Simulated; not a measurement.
# Cl8F2, PBEsol: a self-consistent calculation at fixed positions

Program: an electronic-structure code (development build), plane waves with its own PAW datasets. The cell is a known structure type with other elements put in, at an estimated volume. It was generated, and needn't be a real material.

## Input

Lengths are in Å, energies in eV and positions fractional. Keys for the starting density, mixing and convergence are left out.

```yaml
crystal:
  lattice:
    - [-4.071461, 4.071461, 3.671421]
    - [4.071461, -4.071461, 3.671421]
    - [4.071461, 4.071461, -3.671421]
  atoms:
    - { symbol: Cl, position: [0.361, 0.804, 0.557] }
    - { symbol: Cl, position: [0.804, 0.747, 0.443] }
    - { symbol: Cl, position: [0.747, 0.804, 0.943] }
    - { symbol: Cl, position: [0.804, 0.361, 0.057] }
    - { symbol: Cl, position: [0.639, 0.196, 0.443] }
    - { symbol: Cl, position: [0.196, 0.639, 0.943] }
    - { symbol: Cl, position: [0.253, 0.196, 0.057] }
    - { symbol: Cl, position: [0.196, 0.253, 0.557] }
    - { symbol: F, position: [0.125, 0.875, 0.25] }
    - { symbol: F, position: [0.875, 0.125, 0.75] }
kpoints:
  mp_grid: { grid: [4, 4, 3], shift: [0.0, 0.0, 0.0] }
magnetization:
  spin_polarized: false
scf:
  occupations: { method: gaussian, width: 0.0323 }
  lower_state_search: "off"
hamiltonian:
  pseudopotentials: { kind: paw }
  xc: pbesol
basis:
  ecutwfc: 420
```

## Result

- Free energy: -10073.6538 eV per cell, -1007.3654 eV per atom (its zero depends on the PAW datasets)
- Energy extrapolated to zero smearing: -10073.6465 eV per cell
- Valence electrons: 70
- k-points at the start of the run: 17
- Spin: not polarised

Electrons near each atom are the smooth valence density's integral over a sphere (radii in Å: Cl 1.28, F 0.96). The spheres may overlap, only waves up to 11 Å⁻¹ are summed, and the values aren't ionic charges.

| Atom | Electrons |
|---|---|
| Cl 1 | 5.77 |
| Cl 2 | 5.77 |
| Cl 3 | 5.77 |
| Cl 4 | 5.77 |
| Cl 5 | 5.77 |
| Cl 6 | 5.77 |
| Cl 7 | 5.77 |
| Cl 8 | 5.77 |
| F 9 | 6.42 |
| F 10 | 6.42 |

Long-wave Fourier components of the smooth valence density, as its integral over the cell times exp(-iG·r), in electrons:

| h k l | d, Å | Re | Im |
|---|---|---|---|
| 1 0 -1 | 5.453 | 9.19 | 0.00 |
| 0 1 0 | 5.453 | 9.19 | 0.00 |
| 0 1 -1 | 5.453 | -9.19 | 0.00 |
| 1 0 0 | 5.453 | 9.19 | 0.00 |
| 1 -1 1 | 4.072 | -16.5 | 0.00 |
| 1 -1 -1 | 4.072 | 16.5 | 0.00 |
| 1 0 -2 | 3.262 | 0.73 | 0.00 |
| 1 -2 0 | 3.262 | 0.73 | 0.00 |
| 2 -1 -1 | 3.262 | -0.73 | 0.00 |
| 0 1 1 | 3.262 | -0.73 | 0.00 |
| 0 1 -2 | 3.262 | 0.73 | 0.00 |
| 1 -2 1 | 3.262 | 0.73 | 0.00 |
| 2 -1 0 | 3.262 | 0.73 | 0.00 |
| 1 0 1 | 3.262 | 0.73 | 0.00 |

This state isn't known to be the ground state.
